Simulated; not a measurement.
# CrP, PBE: a self-consistent calculation at fixed positions

Program: an electronic-structure code (development build), plane waves with its own PAW datasets. The cell is a known structure type with other elements put in, at an estimated volume. It was generated, and needn't be a real material.

## Input

Lengths are in Å, energies in eV and positions fractional. Keys for the starting density, mixing and convergence are left out.

```yaml
crystal:
  lattice:
    - [0.0, 2.67040813, 2.67040813]
    - [2.67040813, 0.0, 2.67040813]
    - [2.67040813, 2.67040813, 0.0]
  atoms:
    - { symbol: Cr, position: [0.0, 0.0, 0.0], spin: 3.0 }
    - { symbol: P, position: [0.25, 0.25, 0.25] }
kpoints:
  mp_grid: { grid: [6, 6, 6], shift: [0.0, 0.0, 0.0] }
magnetization:
  spin_polarized: true
scf:
  occupations: { method: fermi_dirac }
hamiltonian:
  pseudopotentials: { kind: paw }
  xc: pbe
basis:
  ecutwfc: 420
```

## Result

- Free energy: -4133.3527 eV per cell, -2066.6763 eV per atom (its zero depends on the PAW datasets)
- Energy extrapolated to zero smearing: -4133.3312 eV per cell
- Valence electrons: 19
- k-points at the start of the run: 16
- Spin: collinear
- Total spin moment of the cell: about 2.5 μB

Electrons near each atom are the smooth valence density's integral over a sphere (radii in Å: Cr 1.40, P 1.39). The spheres may overlap, only waves up to 11 Å⁻¹ are summed, and the values aren't ionic charges. The spin moments are the program's own, from other spheres that don't overlap.

| Atom | Electrons | Spin moment, μB |
|---|---|---|
| Cr 1 | 13.48 | 2.29 |
| P 2 | 4.83 | -0.15 |

Long-wave Fourier components of the smooth valence density, as the integral over the cell of the density times exp(-iG·r), in electrons:

| h k l | d, Å | Re | Im |
|---|---|---|---|
| 0 0 1 | 3.083 | 9.50 | -1.92 |
| 0 1 0 | 3.083 | 9.50 | -1.92 |
| 1 0 0 | 3.083 | 9.50 | -1.92 |
| 1 1 1 | 3.083 | 9.50 | 1.92 |
| 0 1 1 | 2.670 | 7.28 | 0.00 |
| 1 0 1 | 2.670 | 7.28 | 0.00 |
| 1 1 0 | 2.670 | 7.28 | 0.00 |
| 0 1 -1 | 1.888 | 6.41 | 0.00 |
| 1 0 -1 | 1.888 | 6.41 | 0.00 |
| 1 1 2 | 1.888 | 6.41 | 0.00 |
| 1 2 1 | 1.888 | 6.41 | 0.00 |
| 1 -1 0 | 1.888 | 6.41 | 0.00 |
| 2 1 1 | 1.888 | 6.41 | 0.00 |
| 0 1 2 | 1.610 | 5.01 | -0.18 |

This state isn't known to be the ground state.
